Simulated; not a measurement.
# PbS2, r2SCAN: a self-consistent calculation at fixed positions

Program: an electronic-structure code (development build), plane waves with its own PAW datasets. The cell is a known structure type with other elements put in, then strained and with its atoms displaced. It was generated, and needn't be a real material.

## Input

Lengths are in Å, energies in eV and positions fractional. Keys for the starting density, mixing and convergence are left out.

```yaml
crystal:
  lattice:
    - [3.979269, 0.091098, -0.026107]
    - [-1.910742, 3.315831, 0.007779]
    - [-0.039989, -0.009329, 5.891485]
  atoms:
    - { symbol: Pb, position: [0.003857, 0.986038, 0.992806] }
    - { symbol: S, position: [0.336093, 0.657202, 0.256056] }
    - { symbol: S, position: [0.663915, 0.307672, 0.749349] }
kpoints:
  mp_grid: { grid: [5, 5, 3], shift: [0.0, 0.5, 0.5] }
magnetization:
  spin_polarized: false
scf:
  occupations: { method: gaussian, width: 0.0163 }
  lower_state_search: "off"
hamiltonian:
  pseudopotentials: { kind: paw }
  xc: r2scan
basis:
  ecutwfc: 500
```

## Result

- Free energy: -13732.6504 eV per cell, -4577.5501 eV per atom (its zero depends on the PAW datasets)
- Energy extrapolated to zero smearing: -13732.6504 eV per cell
- Valence electrons: 26
- k-points at the start of the run: 38
- Spin: not polarised

Electrons near each atom are the smooth valence density's integral over a sphere (radii in Å: Pb 1.40, S 1.32). The spheres may overlap, only waves up to 11 Å⁻¹ are summed, and the values aren't ionic charges.

| Atom | Electrons |
|---|---|
| Pb 1 | 11.91 |
| S 2 | 5.15 |
| S 3 | 5.20 |

Long-wave Fourier components of the smooth valence density, as its integral over the cell times exp(-iG·r), in electrons:

| h k l | d, Å | Re | Im |
|---|---|---|---|
| 0 0 1 | 5.891 | 11.2 | 0.49 |
| 1 0 0 | 3.493 | 5.17 | -0.20 |
| 0 1 0 | 3.359 | 5.40 | 0.41 |
| 1 -1 0 | 3.354 | 4.90 | -0.56 |
| 1 0 -1 | 3.022 | 12.0 | -0.44 |
| 1 0 1 | 2.987 | 2.95 | 0.22 |
| 0 0 2 | 2.946 | 2.38 | 0.82 |
| 1 -1 -1 | 2.927 | 2.97 | -0.74 |
| 0 1 -1 | 2.921 | 2.87 | -0.25 |
| 0 1 1 | 2.914 | 11.6 | 1.37 |
| 1 -1 1 | 2.902 | 11.4 | -1.02 |
| 1 0 -2 | 2.266 | 6.61 | -0.59 |
| 1 0 2 | 2.237 | 6.40 | 0.30 |
| 1 -1 -2 | 2.224 | 6.28 | -1.13 |

This state isn't known to be the ground state.
